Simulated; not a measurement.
# P2, a composed functional: a self-consistent calculation at fixed positions

Program: an electronic-structure code (development build), plane waves with its own PAW datasets. The system is an isolated atom, molecule or cluster in a periodic box.

## Input

Lengths are in Å, energies in eV and positions fractional. Keys for the starting density, mixing and convergence are left out.

```yaml
crystal:
  lattice:
    - [12.067873, 0.0, 0.0]
    - [0.0, 12.067873, 0.0]
    - [0.0, 0.0, 12.067873]
  atoms:
    - { symbol: P, position: [0.5, 0.5, 0.421293742], spin: 2.0 }
    - { symbol: P, position: [0.5, 0.5, 0.578706258] }
kpoints:
  mp_grid: { grid: [1, 1, 1], shift: [0, 0, 0] }
magnetization:
  spin_polarized: true
scf:
  occupations: { method: fermi_dirac }
hamiltonian:
  pseudopotentials: { kind: paw }
  xc: { exchange: pbe, correlation: pbe, exx: { coeff: 0.218 } }
basis:
  ecutwfc: 420
```

## Result

- Free energy: -1510.6318 eV per cell, -755.3159 eV per atom (its zero depends on the PAW datasets)
- Energy extrapolated to zero smearing: -1510.6318 eV per cell
- Valence electrons: 10
- k-points at the start of the run: 1
- Spin: collinear, with every site's spin moment under 0.01 μB

Electrons near each atom are the smooth valence density's integral over a sphere (radii in Å: P 1.39). The spheres may overlap, only waves up to 11 Å⁻¹ are summed, and the values aren't ionic charges.

| Atom | Electrons |
|---|---|
| P 1 | 4.50 |
| P 2 | 4.50 |

Long-wave Fourier components of the smooth valence density, as its integral over the cell times exp(-iG·r), in electrons:

| h k l | d, Å | Re | Im |
|---|---|---|---|
| 0 0 1 | 12.068 | -8.26 | 0.00 |
| 0 1 0 | 12.068 | -9.35 | 0.00 |
| 1 0 0 | 12.068 | -9.35 | 0.00 |
| 0 1 1 | 8.533 | 7.72 | 0.00 |
| 0 1 -1 | 8.533 | 7.72 | 0.00 |
| 1 0 1 | 8.533 | 7.72 | 0.00 |
| 1 0 -1 | 8.533 | 7.72 | 0.00 |
| 1 1 0 | 8.533 | 8.74 | 0.00 |
| 1 -1 0 | 8.533 | 8.74 | 0.00 |
| 1 1 1 | 6.967 | -7.23 | 0.00 |
| 1 1 -1 | 6.967 | -7.23 | 0.00 |
| 1 -1 1 | 6.967 | -7.23 | 0.00 |
| 1 -1 -1 | 6.967 | -7.23 | 0.00 |
| 0 0 2 | 6.034 | 4.34 | 0.00 |

This state isn't known to be the ground state.
